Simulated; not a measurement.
# Te4K4Mn2, PBE with spin-orbit coupling: a self-consistent calculation at fixed positions

Program: an electronic-structure code (development build), plane waves with its own PAW datasets. The cell matches entry 1539897 of the Crystallography Open Database, at 1.041 times its volume per atom.

## Input

Lengths are in Å, energies in eV and positions fractional. Keys for the starting density, mixing and convergence are left out.

```yaml
crystal:
  lattice:
    - [0.0, 0.0, 6.966365]
    - [7.579584, 0.0, 0.0]
    - [3.789792, 7.148304, -3.483183]
  atoms:
    - { symbol: Te, position: [0.8911, 0.31, 0.7822] }
    - { symbol: Te, position: [0.1089, 0.69, 0.2178] }
    - { symbol: Te, position: [0.6089, 0.0922, 0.2178] }
    - { symbol: Te, position: [0.3911, 0.9078, 0.7822] }
    - { symbol: K, position: [0.1445, 0.1835, 0.289] }
    - { symbol: K, position: [0.8555, 0.8165, 0.711] }
    - { symbol: K, position: [0.3555, 0.4725, 0.711] }
    - { symbol: K, position: [0.6445, 0.5275, 0.289] }
    - { symbol: Mn, position: [0.25, 0.0, 0.0] }
    - { symbol: Mn, position: [0.75, 0.0, 0.0] }
kpoints:
  mp_grid: { grid: [3, 3, 3], shift: [0.0, 0.0, 0.5] }
magnetization:
  noncollinear: true
  spin_orbit: true
scf:
  occupations: { method: methfessel_paxton, width: 0.16 }
hamiltonian:
  pseudopotentials: { kind: paw_fr }
  xc: pbe
basis:
  ecutwfc: 420
```

## Result

- Free energy: -41882.6952 eV per cell, -4188.2695 eV per atom (its zero depends on the PAW datasets)
- Energy extrapolated to zero smearing: -41882.6946 eV per cell
- Valence electrons: 130
- k-points at the start of the run: 27 (the crystal's symmetry wasn't imposed)
- Spin: spinor wavefunctions, with every site's spin moment under 0.01 μB

Electrons near each atom are the smooth valence density's integral over a sphere (radii in Å: Te 1.40, K 1.40, Mn 1.40). The spheres may overlap, only waves up to 11 Å⁻¹ are summed, and the values aren't ionic charges.

| Atom | Electrons |
|---|---|
| Te 1 | 14.11 |
| Te 2 | 14.11 |
| Te 3 | 14.11 |
| Te 4 | 14.11 |
| K 5 | 7.82 |
| K 6 | 7.82 |
| K 7 | 7.82 |
| K 8 | 7.82 |
| Mn 9 | 14.06 |
| Mn 10 | 14.06 |

Long-wave Fourier components of the smooth valence density, as its integral over the cell times exp(-iG·r), in electrons:

| h k l | d, Å | Re | Im |
|---|---|---|---|
| 0 0 1 | 7.148 | 32.0 | 0.00 |
| 0 1 0 | 6.697 | 32.0 | 0.00 |
| 0 1 1 | 6.697 | 32.0 | 0.00 |
| 1 1 -1 | 4.167 | -22.7 | 0.00 |
| 1 -1 -2 | 4.167 | 22.7 | 0.00 |
| 1 1 1 | 4.167 | 22.7 | 0.00 |
| 1 -1 0 | 4.167 | -22.7 | 0.00 |
| 0 1 2 | 4.034 | 27.9 | 0.00 |
| 0 1 -1 | 4.034 | 27.9 | 0.00 |
| 0 2 1 | 3.790 | -26.9 | 0.00 |
| 0 0 2 | 3.574 | -37.4 | 0.00 |
| 2 0 -1 | 3.483 | 42.6 | 0.00 |
| 0 2 0 | 3.348 | 18.1 | 0.00 |
| 0 2 2 | 3.348 | 18.1 | 0.00 |

A later search on this cell and these settings reached a state 505 meV per atom lower, so the state above isn't the ground state.
